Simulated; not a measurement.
# ZnSe4Al2, a composed functional: a self-consistent calculation at fixed positions

Program: an electronic-structure code (development build), plane waves with its own PAW datasets. The cell is a crystal's, with a point defect. It was generated, and needn't be a real material.

## Input

Lengths are in Å, energies in eV and positions fractional. Keys for the starting density, mixing and convergence are left out.

```yaml
crystal:
  lattice:
    - [-0.001717, 5.446771, 0.159508]
    - [5.46935, -0.001717, -0.009456]
    - [2.743182, 2.564555, -5.358059]
  atoms:
    - { symbol: Zn, position: [0.001811, 0.055301, 0.986451] }
    - { symbol: Se, position: [0.751793, 0.218775, 0.508799] }
    - { symbol: Se, position: [0.369217, 0.36865, 0.753155] }
    - { symbol: Al, position: [0.625717, 0.119831, 0.279337] }
    - { symbol: Se, position: [0.882872, 0.825346, 0.752591] }
    - { symbol: Se, position: [0.124497, 0.595781, 0.271302] }
    - { symbol: Al, position: [0.505225, 0.517307, 0.000508] }
kpoints:
  mp_grid: { grid: [2, 2, 2], shift: [0, 0, 0] }
magnetization:
  spin_polarized: false
scf:
  occupations: { method: fermi_dirac, width: 0.1435 }
hamiltonian:
  pseudopotentials: { kind: paw }
  xc: { exchange: pbe, correlation: pbe, exx: { coeff: 0.212 } }
total_charge: 1
basis:
  ecutwfc: 420
```

## Result

The hybrid ran on the mesh above. Its free energy and density were then corrected to a 4×4×4 mesh, by adding the change that a PBE run showed between the two meshes.

- Free energy: -26281.1040 eV per cell, -3754.4434 eV per atom (its zero depends on the PAW datasets)
- Valence electrons: 81
- k-points at the start of the run: 8
- Spin: not polarised

Electrons near each atom are the smooth valence density's integral over a sphere (radii in Å: Zn 1.40, Se 1.40, Al 1.40). The spheres may overlap, only waves up to 11 Å⁻¹ are summed, and the values aren't ionic charges.

| Atom | Electrons |
|---|---|
| Zn 1 | 11.42 |
| Se 2 | 15.24 |
| Se 3 | 15.13 |
| Al 4 | 2.30 |
| Se 5 | 15.11 |
| Se 6 | 14.99 |
| Al 7 | 2.40 |

Long-wave Fourier components of the smooth valence density, as its integral over the cell times exp(-iG·r), in electrons:

| h k l | d, Å | Re | Im |
|---|---|---|---|
| 0 0 1 | 5.426 | -3.19 | 13.9 |
| 1 0 0 | 4.981 | 18.3 | 4.15 |
| 0 1 1 | 4.891 | 12.2 | 16.9 |
| 0 1 0 | 4.877 | -2.49 | -7.84 |
| 1 0 1 | 4.753 | -0.92 | -19.1 |
| 1 -1 0 | 3.858 | 8.79 | 3.55 |
| 1 1 1 | 3.856 | -13.2 | -7.71 |
| 1 -1 -1 | 3.211 | 16.0 | -33.4 |
| 1 1 0 | 3.203 | 14.0 | 33.2 |
| 1 0 -1 | 3.097 | 14.0 | -3.99 |
| 1 1 2 | 3.087 | 21.7 | -34.1 |
| 1 -1 1 | 3.081 | 26.7 | 32.9 |
| 0 1 2 | 3.022 | 18.0 | -21.9 |
| 0 1 -1 | 3.012 | 1.74 | -0.03 |

This state isn't known to be the ground state.
